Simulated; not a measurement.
# Pr2Pt4, a composed functional: a self-consistent calculation at fixed positions

Program: an electronic-structure code (development build), plane waves with its own PAW datasets. The cell is a known structure type with other elements put in, at an estimated volume. It was generated, and needn't be a real material.

## Input

Lengths are in Å, energies in eV and positions fractional. Keys for the starting density, mixing and convergence are left out.

```yaml
crystal:
  lattice:
    - [0.0, 3.950378, 3.950378]
    - [3.950378, 0.0, 3.950378]
    - [3.950378, 3.950378, 0.0]
  atoms:
    - { symbol: Pr, position: [0.0, 0.0, 0.0], spin: 2.0 }
    - { symbol: Pr, position: [0.25, 0.25, 0.25], spin: 2.0 }
    - { symbol: Pt, position: [0.625, 0.625, 0.625] }
    - { symbol: Pt, position: [0.125, 0.625, 0.625] }
    - { symbol: Pt, position: [0.625, 0.625, 0.125] }
    - { symbol: Pt, position: [0.625, 0.125, 0.625] }
kpoints:
  mp_grid: { grid: [4, 4, 4], shift: [0, 0, 0] }
magnetization:
  spin_polarized: true
scf:
  occupations: { method: gaussian, width: 0.0604 }
hamiltonian:
  pseudopotentials: { kind: paw }
  xc:
    exchange: hjs_pbesol
    correlation: pbesol
    exx: { coeff: 0.184, omega: 0.179 }
basis:
  ecutwfc: 420
```

## Result

- Free energy: -63377.0218 eV per cell, -10562.8370 eV per atom (its zero depends on the PAW datasets)
- Energy extrapolated to zero smearing: -63377.0208 eV per cell
- Valence electrons: 98
- k-points at the start of the run: 8
- Spin: collinear
- Total spin moment of the cell: about 4.5 μB

Electrons near each atom are the smooth valence density's integral over a sphere (radii in Å: Pr 1.40, Pt 1.40). The spheres may overlap, only waves up to 11 Å⁻¹ are summed, and the values aren't ionic charges. The spin moments are the program's own, from other spheres that don't overlap.

| Atom | Electrons | Spin moment, μB |
|---|---|---|
| Pr 1 | 10.35 | 2.13 |
| Pr 2 | 10.35 | 2.13 |
| Pt 3 | 16.99 | -0.04 |
| Pt 4 | 16.99 | -0.04 |
| Pt 5 | 16.99 | -0.04 |
| Pt 6 | 16.99 | -0.04 |

Long-wave Fourier components of the smooth valence density, as its integral over the cell times exp(-iG·r), in electrons:

| h k l | d, Å | Re | Im |
|---|---|---|---|
| 0 0 1 | 4.561 | -11.7 | 11.7 |
| 0 1 0 | 4.561 | -11.7 | 11.7 |
| 1 0 0 | 4.561 | -11.7 | 11.7 |
| 1 1 1 | 4.561 | -11.7 | -11.7 |
| 0 1 -1 | 2.793 | 9.85 | 0.01 |
| 1 0 -1 | 2.793 | 9.85 | 0.01 |
| 1 1 2 | 2.793 | 9.85 | -0.01 |
| 1 2 1 | 2.793 | 9.85 | -0.01 |
| 1 -1 0 | 2.793 | 9.84 | 0.00 |
| 2 1 1 | 2.793 | 9.85 | -0.01 |
| 0 1 2 | 2.382 | 15.6 | 15.6 |
| 0 2 1 | 2.382 | 15.6 | 15.6 |
| 1 0 2 | 2.382 | 15.6 | 15.6 |
| 1 1 -1 | 2.382 | 15.6 | -15.6 |

This state isn't known to be the ground state. An open f shell has many self-consistent states, and a run often ends in a higher one.
